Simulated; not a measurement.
# K4O6Te2, LDA: a self-consistent calculation at fixed positions

Program: an electronic-structure code (development build), plane waves with its own PAW datasets. The cell is strained, with displaced atoms. It was generated, and needn't be a real material.

## Input

Lengths are in Å, energies in eV and positions fractional. Keys for the starting density, mixing and convergence are left out.

```yaml
crystal:
  lattice:
    - [3.110486, 5.601276, -0.026736]
    - [-2.795205, 5.419248, -0.120272]
    - [0.105304, -0.095553, 7.080876]
  atoms:
    - { symbol: K, position: [0.018453, 0.985414, 0.995676] }
    - { symbol: O, position: [0.272791, 0.111954, 0.255345] }
    - { symbol: O, position: [0.636825, 0.259103, 0.269568] }
    - { symbol: O, position: [0.117203, 0.616727, 0.256839] }
    - { symbol: O, position: [0.734841, 0.878382, 0.736675] }
    - { symbol: O, position: [0.386253, 0.742612, 0.733817] }
    - { symbol: O, position: [0.884986, 0.38495, 0.743939] }
    - { symbol: K, position: [0.348152, 0.332041, 0.637453] }
    - { symbol: K, position: [0.656264, 0.664971, 0.373258] }
    - { symbol: Te, position: [0.322423, 0.3548, 0.149561] }
    - { symbol: Te, position: [0.657833, 0.669261, 0.857004] }
    - { symbol: K, position: [0.010872, 0.985047, 0.503403] }
kpoints:
  mp_grid: { grid: [4, 4, 3], shift: [0.0, 0.0, 0.0] }
magnetization:
  spin_polarized: false
scf:
  occupations: { method: methfessel_paxton, width: 0.1564 }
  lower_state_search: "off"
hamiltonian:
  pseudopotentials: { kind: paw }
  xc: lda
basis:
  ecutwfc: 420
```

## Result

- Free energy: -22971.0450 eV per cell, -1914.2537 eV per atom (its zero depends on the PAW datasets)
- Energy extrapolated to zero smearing: -22971.0450 eV per cell
- Valence electrons: 104
- k-points at the start of the run: 26
- Spin: not polarised

Electrons near each atom are the smooth valence density's integral over a sphere (radii in Å: K 1.40, O 0.95, Te 1.40). The spheres may overlap, only waves up to 11 Å⁻¹ are summed, and the values aren't ionic charges.

| Atom | Electrons |
|---|---|
| K 1 | 7.87 |
| O 2 | 5.67 |
| O 3 | 5.61 |
| O 4 | 6.06 |
| O 5 | 5.70 |
| O 6 | 5.77 |
| O 7 | 5.84 |
| K 8 | 7.85 |
| K 9 | 7.86 |
| Te 10 | 15.84 |
| Te 11 | 15.70 |
| K 12 | 7.89 |

Long-wave Fourier components of the smooth valence density, as the integral over the cell of the density times exp(-iG·r), in electrons:

| h k l | d, Å | Re | Im |
|---|---|---|---|
| 0 0 1 | 7.076 | 4.02 | 0.39 |
| 1 1 0 | 5.501 | -4.91 | -0.52 |
| 1 0 0 | 5.332 | -7.47 | -1.36 |
| 0 1 0 | 5.072 | -7.38 | 2.53 |
| 1 1 -1 | 4.404 | -21.8 | 0.08 |
| 1 0 1 | 4.290 | -19.9 | -2.17 |
| 1 1 1 | 4.285 | 15.4 | -1.09 |
| 1 0 -1 | 4.228 | 16.6 | -0.14 |
| 0 1 -1 | 4.204 | 14.3 | -0.78 |
| 0 1 1 | 4.045 | -20.8 | 1.82 |
| 0 0 2 | 3.538 | -24.3 | 0.11 |
| 2 1 0 | 3.201 | 31.5 | 1.17 |
| 1 2 0 | 3.034 | 30.1 | -1.37 |
| 1 1 -2 | 3.015 | -9.79 | -0.97 |

This state isn't known to be the ground state.
